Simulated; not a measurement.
# O4Hg2Cs4, a composed functional: a self-consistent calculation at fixed positions

Program: an electronic-structure code (development build), plane waves with its own PAW datasets. The cell is strained, with displaced atoms. It was generated, and needn't be a real material.

## Input

Lengths are in Å, energies in eV and positions fractional. Keys for the starting density, mixing and convergence are left out.

```yaml
crystal:
  lattice:
    - [-0.075168, 8.681402, -0.053934]
    - [4.309545, -0.037584, -0.092684]
    - [2.290561, 2.196535, -7.222452]
  atoms:
    - { symbol: O, position: [0.055009, 0.143968, 0.750996] }
    - { symbol: O, position: [0.568264, 0.1341, 0.733339] }
    - { symbol: O, position: [0.444083, 0.86974, 0.260361] }
    - { symbol: O, position: [0.954885, 0.907436, 0.262111] }
    - { symbol: Hg, position: [0.990288, 0.006204, 0.013411] }
    - { symbol: Hg, position: [0.494546, 0.999994, 0.001216] }
    - { symbol: Cs, position: [0.16727, 0.337441, 0.310263] }
    - { symbol: Cs, position: [0.659937, 0.371255, 0.334474] }
    - { symbol: Cs, position: [0.336223, 0.650806, 0.704946] }
    - { symbol: Cs, position: [0.835746, 0.63182, 0.706818] }
kpoints:
  mp_grid: { grid: [2, 5, 3], shift: [0.5, 0.0, 0.5] }
magnetization:
  spin_polarized: false
scf:
  occupations: { method: fermi_dirac }
  lower_state_search: "off"
hamiltonian:
  pseudopotentials: { kind: paw }
  xc:
    exchange: { pbe: { weight: 1.0, kappa: 1.1, mu: 0.1522 } }
    correlation: lda
basis:
  ecutwfc: 420
```

## Result

- Free energy: -52562.9834 eV per cell, -5256.2983 eV per atom (its zero depends on the PAW datasets)
- Energy extrapolated to zero smearing: -52562.9834 eV per cell
- Valence electrons: 100
- k-points at the start of the run: 15
- Spin: not polarised

Electrons near each atom are the smooth valence density's integral over a sphere (radii in Å: O 0.95, Hg 1.40, Cs 1.40). The spheres may overlap, only waves up to 11 Å⁻¹ are summed, and the values aren't ionic charges.

| Atom | Electrons |
|---|---|
| O 1 | 5.68 |
| O 2 | 5.65 |
| O 3 | 5.68 |
| O 4 | 5.74 |
| Hg 5 | 19.34 |
| Hg 6 | 19.15 |
| Cs 7 | 6.74 |
| Cs 8 | 6.74 |
| Cs 9 | 6.73 |
| Cs 10 | 6.74 |

Long-wave Fourier components of the smooth valence density, as the integral over the cell of the density times exp(-iG·r), in electrons:

| h k l | d, Å | Re | Im |
|---|---|---|---|
| 1 0 0 | 8.277 | 0.00 | 0.41 |
| 0 0 1 | 7.157 | 24.5 | -0.69 |
| 1 0 1 | 6.463 | -0.23 | -1.71 |
| 1 0 -1 | 4.751 | 2.13 | 0.77 |
| 0 1 1 | 4.174 | 34.8 | -2.70 |
| 2 0 1 | 4.168 | 30.7 | 1.66 |
| 2 0 0 | 4.138 | 37.5 | 1.78 |
| 0 1 0 | 4.075 | 33.4 | -2.08 |
| 1 -1 0 | 3.833 | 0.50 | 1.84 |
| 1 1 1 | 3.819 | -1.54 | -2.12 |
| 1 0 2 | 3.719 | -1.07 | -0.27 |
| 1 -1 -1 | 3.641 | -0.10 | 4.95 |
| 0 0 2 | 3.579 | -4.34 | -0.04 |
| 1 1 0 | 3.502 | 1.37 | -2.04 |

This state isn't known to be the ground state.
